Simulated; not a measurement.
# Al4O8H4, a composed functional: a self-consistent calculation at fixed positions

Program: an electronic-structure code (development build), plane waves with its own PAW datasets. The cell matches entry 9010882 of the Crystallography Open Database, at 0.985 times its volume per atom.

## Input

Lengths are in Å, energies in eV and positions fractional. Keys for the starting density, mixing and convergence are left out.

```yaml
crystal:
  lattice:
    - [4.35250173, 0.0, 0.0]
    - [0.0, 9.34384803, 0.0]
    - [0.0, 0.0, 2.81907577]
  atoms:
    - { symbol: Al, position: [0.0452, 0.8558, 0.25] }
    - { symbol: Al, position: [0.9548, 0.1442, 0.75] }
    - { symbol: Al, position: [0.5452, 0.6442, 0.75] }
    - { symbol: Al, position: [0.4548, 0.3558, 0.25] }
    - { symbol: O, position: [0.7104, 0.1994, 0.25] }
    - { symbol: O, position: [0.2896, 0.8006, 0.75] }
    - { symbol: O, position: [0.2104, 0.3006, 0.75] }
    - { symbol: O, position: [0.7896, 0.6994, 0.25] }
    - { symbol: O, position: [0.199, 0.0536, 0.25] }
    - { symbol: O, position: [0.801, 0.9464, 0.75] }
    - { symbol: O, position: [0.699, 0.4464, 0.75] }
    - { symbol: O, position: [0.301, 0.5536, 0.25] }
    - { symbol: H, position: [0.4, 0.1, 0.25] }
    - { symbol: H, position: [0.6, 0.9, 0.75] }
    - { symbol: H, position: [0.9, 0.4, 0.75] }
    - { symbol: H, position: [0.1, 0.6, 0.25] }
kpoints:
  mp_grid: { grid: [4, 2, 6], shift: [0.5, 0.5, 0.0] }
magnetization:
  spin_polarized: false
scf:
  occupations: { method: gaussian, width: 0.0149 }
  lower_state_search: "off"
hamiltonian:
  pseudopotentials: { kind: paw }
  xc: { exchange: { slater: 0.32, pbe: 0.68 }, correlation: lyp }
basis:
  ecutwfc: 420
```

## Result

- Free energy: -6678.3581 eV per cell, -417.3974 eV per atom (its zero depends on the PAW datasets)
- Energy extrapolated to zero smearing: -6678.3581 eV per cell
- Valence electrons: 64
- k-points at the start of the run: 8
- Spin: not polarised

Electrons near each atom are the smooth valence density's integral over a sphere (radii in Å: Al 1.40, O 0.95, H 0.66). The spheres may overlap, only waves up to 11 Å⁻¹ are summed, and the values aren't ionic charges.

| Atom | Electrons |
|---|---|
| Al 1 | 4.04 |
| Al 2 | 4.04 |
| Al 3 | 4.04 |
| Al 4 | 4.04 |
| O 5 | 5.91 |
| O 6 | 5.91 |
| O 7 | 5.91 |
| O 8 | 5.91 |
| O 9 | 6.01 |
| O 10 | 6.01 |
| O 11 | 6.01 |
| O 12 | 6.01 |
| H 13 | 1.05 |
| H 14 | 1.05 |
| H 15 | 1.05 |
| H 16 | 1.05 |

Long-wave Fourier components of the smooth valence density, as its integral over the cell times exp(-iG·r), in electrons:

| h k l | d, Å | Re | Im |
|---|---|---|---|
| 0 2 0 | 4.672 | -1.14 | 0.00 |
| 1 1 0 | 3.946 | 5.27 | 0.00 |
| 1 -1 0 | 3.946 | 5.27 | 0.00 |
| 1 2 0 | 3.185 | -0.78 | 0.00 |
| 1 -2 0 | 3.185 | 0.78 | 0.00 |
| 1 3 0 | 2.533 | 5.61 | 0.00 |
| 1 -3 0 | 2.533 | 5.61 | 0.00 |
| 0 2 1 | 2.414 | -19.8 | 0.00 |
| 0 2 -1 | 2.414 | 19.8 | 0.00 |
| 1 0 1 | 2.366 | -0.61 | 0.00 |
| 1 0 -1 | 2.366 | 0.61 | 0.00 |
| 0 4 0 | 2.336 | 6.10 | 0.00 |
| 1 1 1 | 2.294 | 2.76 | 0.00 |
| 1 1 -1 | 2.294 | -2.76 | 0.00 |

This state isn't known to be the ground state.
